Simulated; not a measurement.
# NiMn3N, a composed functional: a self-consistent calculation at fixed positions

Program: an electronic-structure code (development build), plane waves with its own PAW datasets. The cell matches entry 1009044 of the Crystallography Open Database, at 0.975 times its volume per atom.

## Input

Lengths are in Å, energies in eV and positions fractional. Keys for the starting density, mixing and convergence are left out.

```yaml
crystal:
  lattice:
    - [3.852787, 0.0, 0.0]
    - [0.0, 3.852787, 0.0]
    - [0.0, 0.0, 3.852787]
  atoms:
    - { symbol: Ni, position: [0.0, 0.0, 0.0], spin: 2.0 }
    - { symbol: Mn, position: [0.0, 0.5, 0.5], spin: 4.5 }
    - { symbol: Mn, position: [0.5, 0.0, 0.5], spin: 4.5 }
    - { symbol: Mn, position: [0.5, 0.5, 0.0], spin: 4.5 }
    - { symbol: "N", position: [0.5, 0.5, 0.5], spin: 0.0 }
kpoints:
  mp_grid: { grid: [3, 3, 3], shift: [0, 0, 0] }
magnetization:
  spin_polarized: true
scf:
  occupations: { method: gaussian, width: 0.2576 }
hamiltonian:
  pseudopotentials: { kind: paw }
  xc:
    exchange: pbe
    correlation: pbe
    exx: { coeff: 0.104, omega: 0.141 }
basis:
  ecutwfc: 420
```

## Result

The hybrid ran on the mesh above. Its free energy and density were then corrected to a 5×5×5 mesh, by adding the change that a PBE run showed between the two meshes.

- Free energy: -17918.7464 eV per cell, -3583.7493 eV per atom (its zero depends on the PAW datasets)
- Valence electrons: 68
- Spin: collinear
- Total spin moment of the cell: about 3.8 μB

Electrons near each atom are the smooth valence density's integral over a sphere (radii in Å: Ni 1.38, Mn 1.40, N 1.02). The spheres may overlap, only waves up to 11 Å⁻¹ are summed, and the values aren't ionic charges. The spin moments are the program's own, from other spheres that don't overlap.

| Atom | Electrons | Spin moment, μB |
|---|---|---|
| Ni 1 | 17.67 | 0.35 |
| Mn 2 | 14.97 | -2.93 |
| Mn 3 | 14.97 | 3.04 |
| Mn 4 | 14.97 | 3.04 |
| N 5 | 5.33 | -0.01 |

Long-wave Fourier components of the smooth valence density, as its integral over the cell times exp(-iG·r), in electrons:

| h k l | d, Å | Re | Im |
|---|---|---|---|
| 0 0 1 | 3.853 | -0.56 | 0.00 |
| 0 1 0 | 3.853 | -0.56 | 0.00 |
| 1 0 0 | 3.853 | -0.60 | 0.00 |
| 0 1 1 | 2.724 | 6.33 | 0.00 |
| 0 1 -1 | 2.724 | 6.33 | 0.00 |
| 1 0 1 | 2.724 | 6.34 | 0.00 |
| 1 0 -1 | 2.724 | 6.34 | 0.00 |
| 1 1 0 | 2.724 | 6.34 | 0.00 |
| 1 -1 0 | 2.724 | 6.34 | 0.00 |
| 1 1 1 | 2.224 | 33.7 | 0.00 |
| 1 1 -1 | 2.224 | 33.7 | 0.00 |
| 1 -1 1 | 2.224 | 33.7 | 0.00 |
| 1 -1 -1 | 2.224 | 33.7 | 0.00 |
| 0 0 2 | 1.926 | 33.8 | 0.00 |

This state isn't known to be the ground state.
